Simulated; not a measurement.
# In2Pr2Ag4, r2SCAN: a self-consistent calculation at fixed positions

Program: an electronic-structure code (development build), plane waves with its own PAW datasets. The cell is strained, with displaced atoms. It was generated, and needn't be a real material.

## Input

Lengths are in Å, energies in eV and positions fractional. Keys for the starting density, mixing and convergence are left out.

```yaml
crystal:
  lattice:
    - [-3.509665, 0.016094, 3.49846]
    - [3.508779, 0.004903, 3.497574]
    - [-0.011191, 6.99477, 0.020997]
  atoms:
    - { symbol: In, position: [0.031307, 0.985929, 0.968245] }
    - { symbol: In, position: [0.51051, 0.52625, 0.505924] }
    - { symbol: Pr, position: [0.021158, 0.010236, 0.49592] }
    - { symbol: Pr, position: [0.493225, 0.511785, 0.996284] }
    - { symbol: Ag, position: [0.042386, 0.506403, 0.234405] }
    - { symbol: Ag, position: [0.489664, 0.00552, 0.747026] }
    - { symbol: Ag, position: [0.991982, 0.50018, 0.760255] }
    - { symbol: Ag, position: [0.47028, 0.000523, 0.25353] }
kpoints:
  mp_grid: { grid: [4, 4, 3], shift: [0.5, 0.5, 0.0] }
magnetization:
  spin_polarized: false
scf:
  occupations: { method: cold, width: 0.1909 }
hamiltonian:
  pseudopotentials: { kind: paw }
  xc: r2scan
basis:
  ecutwfc: 500
```

## Result

- Free energy: -55536.0696 eV per cell, -6942.0087 eV per atom (its zero depends on the PAW datasets)
- Energy extrapolated to zero smearing: -55535.9969 eV per cell
- Valence electrons: 128
- k-points at the start of the run: 24
- Spin: not polarised

Electrons near each atom are the smooth valence density's integral over a sphere (radii in Å: In 1.40, Pr 1.40, Ag 1.40). The spheres may overlap, only waves up to 11 Å⁻¹ are summed, and the values aren't ionic charges.

| Atom | Electrons |
|---|---|
| In 1 | 11.56 |
| In 2 | 11.50 |
| Pr 3 | 10.46 |
| Pr 4 | 10.49 |
| Ag 5 | 18.17 |
| Ag 6 | 18.22 |
| Ag 7 | 18.21 |
| Ag 8 | 18.18 |

Long-wave Fourier components of the smooth valence density, as its integral over the cell times exp(-iG·r), in electrons:

| h k l | d, Å | Re | Im |
|---|---|---|---|
| 0 0 1 | 6.995 | 1.90 | 2.75 |
| 1 0 0 | 4.955 | -0.53 | -10.5 |
| 0 1 0 | 4.954 | 0.10 | 2.77 |
| 1 0 1 | 4.056 | -0.33 | -0.56 |
| 0 1 1 | 4.047 | 0.63 | 1.50 |
| 0 1 -1 | 4.039 | -0.97 | -0.65 |
| 1 0 -1 | 4.031 | 12.0 | -3.40 |
| 1 -1 0 | 3.509 | -25.0 | -2.86 |
| 1 1 0 | 3.498 | -24.7 | -3.88 |
| 0 0 2 | 3.497 | -25.5 | 2.53 |
| 1 -1 1 | 3.141 | 0.79 | -0.24 |
| 1 1 1 | 3.136 | 1.39 | 3.35 |
| 1 -1 -1 | 3.133 | -4.81 | -2.77 |
| 1 1 -1 | 3.121 | -4.18 | 1.35 |

This state isn't known to be the ground state.
